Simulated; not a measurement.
# F8Ba2Ni2, PBE: a self-consistent calculation at fixed positions

Program: an electronic-structure code (development build), plane waves with its own PAW datasets. The cell is a known structure type with other elements put in, then strained and with its atoms displaced. It was generated, and needn't be a real material.

## Input

Lengths are in Å, energies in eV and positions fractional. Keys for the starting density, mixing and convergence are left out.

```yaml
crystal:
  lattice:
    - [4.438446, -0.008229, -0.05817]
    - [2.232067, -6.892892, -0.112671]
    - [0.072141, -0.066416, -5.489496]
  atoms:
    - { symbol: F, position: [0.94756, 0.124796, 0.956818] }
    - { symbol: F, position: [0.102565, 0.862325, 0.486122] }
    - { symbol: F, position: [0.454662, 0.03387, 0.616838] }
    - { symbol: F, position: [0.538959, 0.968482, 0.183749] }
    - { symbol: F, position: [0.329071, 0.395383, 0.78298] }
    - { symbol: F, position: [0.686377, 0.600928, 0.25837] }
    - { symbol: F, position: [0.33276, 0.337264, 0.255123] }
    - { symbol: F, position: [0.696773, 0.660091, 0.688158] }
    - { symbol: Ba, position: [0.110124, 0.718221, 0.021382] }
    - { symbol: Ba, position: [0.817091, 0.268049, 0.510424] }
    - { symbol: Ni, position: [0.461299, 0.185007, 0.98174] }
    - { symbol: Ni, position: [0.609826, 0.832649, 0.469877] }
kpoints:
  mp_grid: { grid: [4, 3, 4], shift: [0.5, 0.0, 0.0] }
magnetization:
  spin_polarized: false
scf:
  occupations: { method: fermi_dirac }
  lower_state_search: "off"
hamiltonian:
  pseudopotentials: { kind: paw }
  xc: pbe
basis:
  ecutwfc: 420
```

## Result

- Free energy: -30053.1422 eV per cell, -2504.4285 eV per atom (its zero depends on the PAW datasets)
- Energy extrapolated to zero smearing: -30053.0190 eV per cell
- Valence electrons: 112
- k-points at the start of the run: 24
- Spin: not polarised

Electrons near each atom are the smooth valence density's integral over a sphere (radii in Å: F 0.96, Ba 1.40, Ni 1.38). The spheres may overlap, only waves up to 11 Å⁻¹ are summed, and the values aren't ionic charges.

| Atom | Electrons |
|---|---|
| F 1 | 6.68 |
| F 2 | 6.68 |
| F 3 | 6.84 |
| F 4 | 6.79 |
| F 5 | 6.76 |
| F 6 | 6.71 |
| F 7 | 6.74 |
| F 8 | 6.81 |
| Ba 9 | 7.35 |
| Ba 10 | 7.38 |
| Ni 11 | 18.26 |
| Ni 12 | 19.57 |

Long-wave Fourier components of the smooth valence density, as its integral over the cell times exp(-iG·r), in electrons:

| h k l | d, Å | Re | Im |
|---|---|---|---|
| 0 1 0 | 6.887 | 17.0 | -0.91 |
| 0 0 1 | 5.487 | -4.02 | -2.71 |
| 0 1 1 | 4.343 | 2.98 | -27.3 |
| 0 1 -1 | 4.242 | -9.10 | -25.5 |
| 1 1 0 | 4.228 | -26.1 | 7.97 |
| 1 0 0 | 4.220 | -31.6 | 6.28 |
| 0 2 0 | 3.444 | -17.4 | 0.91 |
| 1 1 1 | 3.402 | 3.20 | 25.4 |
| 1 0 1 | 3.373 | 4.64 | -11.5 |
| 1 0 -1 | 3.317 | -1.92 | -17.9 |
| 1 1 -1 | 3.298 | 7.67 | 17.6 |
| 1 2 0 | 3.196 | 11.7 | -4.99 |
| 1 -1 0 | 3.186 | 7.54 | -3.93 |
| 0 2 1 | 2.949 | 5.68 | -28.8 |

This state isn't known to be the ground state.
